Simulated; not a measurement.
# Er4F12, PBE: a self-consistent calculation at fixed positions

Program: an electronic-structure code (development build), plane waves with its own PAW datasets. The cell is strained, with displaced atoms. It was generated, and needn't be a real material.

## Input

Lengths are in Å, energies in eV and positions fractional. Keys for the starting density, mixing and convergence are left out.

```yaml
crystal:
  lattice:
    - [6.2875, -0.006688, 0.028685]
    - [-0.007208, 6.704598, 0.041211]
    - [0.019775, 0.026361, 4.238126]
  atoms:
    - { symbol: Er, position: [0.365647, 0.251813, 0.043033] }
    - { symbol: Er, position: [0.139224, 0.731369, 0.560685] }
    - { symbol: Er, position: [0.887271, 0.25886, 0.454115] }
    - { symbol: Er, position: [0.634691, 0.740908, 0.940781] }
    - { symbol: F, position: [0.535624, 0.249174, 0.572335] }
    - { symbol: F, position: [0.981855, 0.746437, 0.107341] }
    - { symbol: F, position: [0.023569, 0.248196, 0.938238] }
    - { symbol: F, position: [0.48023, 0.73884, 0.412102] }
    - { symbol: F, position: [0.16771, 0.066683, 0.368502] }
    - { symbol: F, position: [0.346023, 0.931762, 0.869385] }
    - { symbol: F, position: [0.675084, 0.43659, 0.110135] }
    - { symbol: F, position: [0.831449, 0.554339, 0.616715] }
    - { symbol: F, position: [0.825202, 0.926786, 0.643777] }
    - { symbol: F, position: [0.665338, 0.062671, 0.141132] }
    - { symbol: F, position: [0.339976, 0.566613, 0.875581] }
    - { symbol: F, position: [0.162483, 0.444182, 0.400385] }
kpoints:
  mp_grid: { grid: [3, 3, 4], shift: [0.0, 0.0, 0.0] }
magnetization:
  spin_polarized: false
scf:
  occupations: { method: fermi_dirac }
  lower_state_search: "off"
hamiltonian:
  pseudopotentials: { kind: paw }
  xc: pbe
basis:
  ecutwfc: 420
```

## Result

- Free energy: -58067.8977 eV per cell, -3629.2436 eV per atom (its zero depends on the PAW datasets)
- Energy extrapolated to zero smearing: -58066.5991 eV per cell
- Valence electrons: 172
- k-points at the start of the run: 19
- Spin: not polarised

Electrons near each atom are the smooth valence density's integral over a sphere (radii in Å: Er 1.40, F 0.96). The spheres may overlap, only waves up to 11 Å⁻¹ are summed, and the values aren't ionic charges.

| Atom | Electrons |
|---|---|
| Er 1 | 19.97 |
| Er 2 | 20.11 |
| Er 3 | 20.07 |
| Er 4 | 20.09 |
| F 5 | 6.74 |
| F 6 | 6.75 |
| F 7 | 6.77 |
| F 8 | 6.76 |
| F 9 | 6.77 |
| F 10 | 6.76 |
| F 11 | 6.77 |
| F 12 | 6.80 |
| F 13 | 6.76 |
| F 14 | 6.74 |
| F 15 | 6.81 |
| F 16 | 6.83 |

Long-wave Fourier components of the smooth valence density, as the integral over the cell of the density times exp(-iG·r), in electrons:

| h k l | d, Å | Re | Im |
|---|---|---|---|
| 0 1 0 | 6.704 | -5.65 | 0.40 |
| 1 0 0 | 6.287 | 0.80 | -0.89 |
| 1 -1 0 | 4.591 | -1.28 | 2.99 |
| 1 1 0 | 4.581 | -2.74 | -2.53 |
| 0 0 1 | 4.238 | -0.48 | 2.04 |
| 0 1 1 | 3.602 | -19.3 | -1.49 |
| 0 1 -1 | 3.562 | 24.5 | 1.12 |
| 1 0 1 | 3.529 | -37.5 | -1.02 |
| 1 0 -1 | 3.499 | -37.1 | 3.21 |
| 0 2 0 | 3.352 | -51.9 | -4.02 |
| 2 0 0 | 3.144 | -4.51 | -0.97 |
| 1 1 1 | 3.135 | -30.8 | -0.13 |
| 1 -1 -1 | 3.117 | 37.0 | -2.64 |
| 1 -1 1 | 3.111 | 34.9 | -3.36 |

This state isn't known to be the ground state. Spin polarisation was switched off, and a magnetic state may lie much lower.
